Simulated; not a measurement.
# Pb2F2Cl2, PBEsol with spin-orbit coupling: a self-consistent calculation at fixed positions

Program: an electronic-structure code (development build), plane waves with its own PAW datasets. The cell is strained, with displaced atoms. It was generated, and needn't be a real material.

## Input

Lengths are in Å, energies in eV and positions fractional. Keys for the starting density, mixing and convergence are left out.

```yaml
crystal:
  lattice:
    - [4.140523, -0.037894, -0.010441]
    - [-0.037894, 4.105526, -0.008054]
    - [-0.018407, -0.0142, 7.066396]
  atoms:
    - { symbol: Pb, position: [0.283484, 0.235175, 0.21443] }
    - { symbol: Pb, position: [0.750644, 0.748342, 0.812375] }
    - { symbol: F, position: [0.241515, 0.726084, 0.995285] }
    - { symbol: F, position: [0.735349, 0.228356, 0.017843] }
    - { symbol: Cl, position: [0.279606, 0.248063, 0.660857] }
    - { symbol: Cl, position: [0.767685, 0.732349, 0.345247] }
kpoints:
  mp_grid: { grid: [4, 5, 3], shift: [0.5, 0.5, 0.0] }
magnetization:
  noncollinear: true
  spin_orbit: true
scf:
  occupations: { method: gaussian, width: 0.0569 }
hamiltonian:
  pseudopotentials: { kind: paw_fr }
  xc: pbesol
total_charge: -1
basis:
  ecutwfc: 420
```

## Result

- Free energy: -27302.9652 eV per cell, -4550.4942 eV per atom (its zero depends on the PAW datasets)
- Energy extrapolated to zero smearing: -27302.9619 eV per cell
- Valence electrons: 57
- k-points at the start of the run: 30
- Spin: spinor wavefunctions, with every site's spin moment under 0.01 μB

Electrons near each atom are the smooth valence density's integral over a sphere (radii in Å: Pb 1.40, F 0.96, Cl 1.28). The spheres may overlap, only waves up to 11 Å⁻¹ are summed, and the values aren't ionic charges.

| Atom | Electrons |
|---|---|
| Pb 1 | 11.97 |
| Pb 2 | 11.95 |
| F 3 | 6.69 |
| F 4 | 6.69 |
| Cl 5 | 6.23 |
| Cl 6 | 6.23 |

Long-wave Fourier components of the smooth valence density, as its integral over the cell times exp(-iG·r), in electrons:

| h k l | d, Å | Re | Im |
|---|---|---|---|
| 0 0 1 | 7.066 | 13.9 | -1.04 |
| 1 0 0 | 4.140 | -2.57 | 0.23 |
| 0 1 0 | 4.105 | 0.22 | 0.00 |
| 1 0 -1 | 3.580 | 7.96 | 0.44 |
| 1 0 1 | 3.564 | -8.83 | 1.99 |
| 0 1 -1 | 3.556 | 10.4 | 1.85 |
| 0 1 1 | 3.543 | -9.79 | 0.74 |
| 0 0 2 | 3.533 | -5.76 | 1.52 |
| 1 -1 0 | 2.942 | 10.3 | -2.96 |
| 1 1 0 | 2.889 | -10.5 | 3.65 |
| 1 -1 -1 | 2.717 | -7.66 | 0.48 |
| 1 -1 1 | 2.715 | -11.4 | 1.39 |
| 1 0 -2 | 2.694 | 12.5 | -0.31 |
| 0 1 -2 | 2.683 | 13.7 | 2.41 |

This state isn't known to be the ground state.
